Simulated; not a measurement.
# ThAg2, r2SCAN: a self-consistent calculation at fixed positions

Program: an electronic-structure code (development build), plane waves with its own PAW datasets. The cell matches entry 1509724 of the Crystallography Open Database, at 1.018 times its volume per atom.

## Input

Lengths are in Å, energies in eV and positions fractional. Keys for the starting density, mixing and convergence are left out.

```yaml
crystal:
  lattice:
    - [2.432726, 4.213601, 0.0]
    - [-2.432726, 4.213601, 0.0]
    - [0.0, 0.0, 3.373729]
  atoms:
    - { symbol: Th, position: [0.0, 0.0, 0.0] }
    - { symbol: Ag, position: [0.3333, 0.3334, 0.5] }
    - { symbol: Ag, position: [0.6666, 0.6667, 0.5] }
kpoints:
  mp_grid: { grid: [4, 4, 5], shift: [0.0, 0.0, 0.5] }
magnetization:
  spin_polarized: false
scf:
  occupations: { method: fermi_dirac }
  lower_state_search: "off"
hamiltonian:
  pseudopotentials: { kind: paw }
  xc: r2scan
basis:
  ecutwfc: 500
```

## Result

- Free energy: -28452.9063 eV per cell, -9484.3021 eV per atom (its zero depends on the PAW datasets)
- Energy extrapolated to zero smearing: -28452.8554 eV per cell
- Valence electrons: 50
- k-points at the start of the run: 21
- Spin: not polarised

Electrons near each atom are the smooth valence density's integral over a sphere (radii in Å: Th 1.40, Ag 1.40). The spheres may overlap, only waves up to 11 Å⁻¹ are summed, and the values aren't ionic charges.

| Atom | Electrons |
|---|---|
| Th 1 | 8.50 |
| Ag 2 | 18.19 |
| Ag 3 | 18.19 |

Long-wave Fourier components of the smooth valence density, as its integral over the cell times exp(-iG·r), in electrons:

| h k l | d, Å | Re | Im |
|---|---|---|---|
| 0 1 0 | 4.214 | -8.83 | 0.00 |
| 1 0 0 | 4.214 | -8.83 | 0.00 |
| 1 1 0 | 4.214 | -8.83 | 0.00 |
| 0 0 1 | 3.374 | -22.9 | 0.00 |
| 0 1 1 | 2.634 | 14.0 | 0.00 |
| 0 1 -1 | 2.634 | 14.0 | 0.00 |
| 1 0 1 | 2.634 | 14.0 | 0.00 |
| 1 0 -1 | 2.634 | 14.0 | 0.00 |
| 1 1 1 | 2.634 | 14.0 | 0.00 |
| 1 1 -1 | 2.634 | 14.0 | 0.00 |
| 1 -1 0 | 2.433 | 23.2 | 0.01 |
| 1 2 0 | 2.433 | 23.2 | -0.01 |
| 2 1 0 | 2.433 | 23.2 | 0.01 |
| 0 2 0 | 2.107 | -7.56 | 0.01 |

This state isn't known to be the ground state.
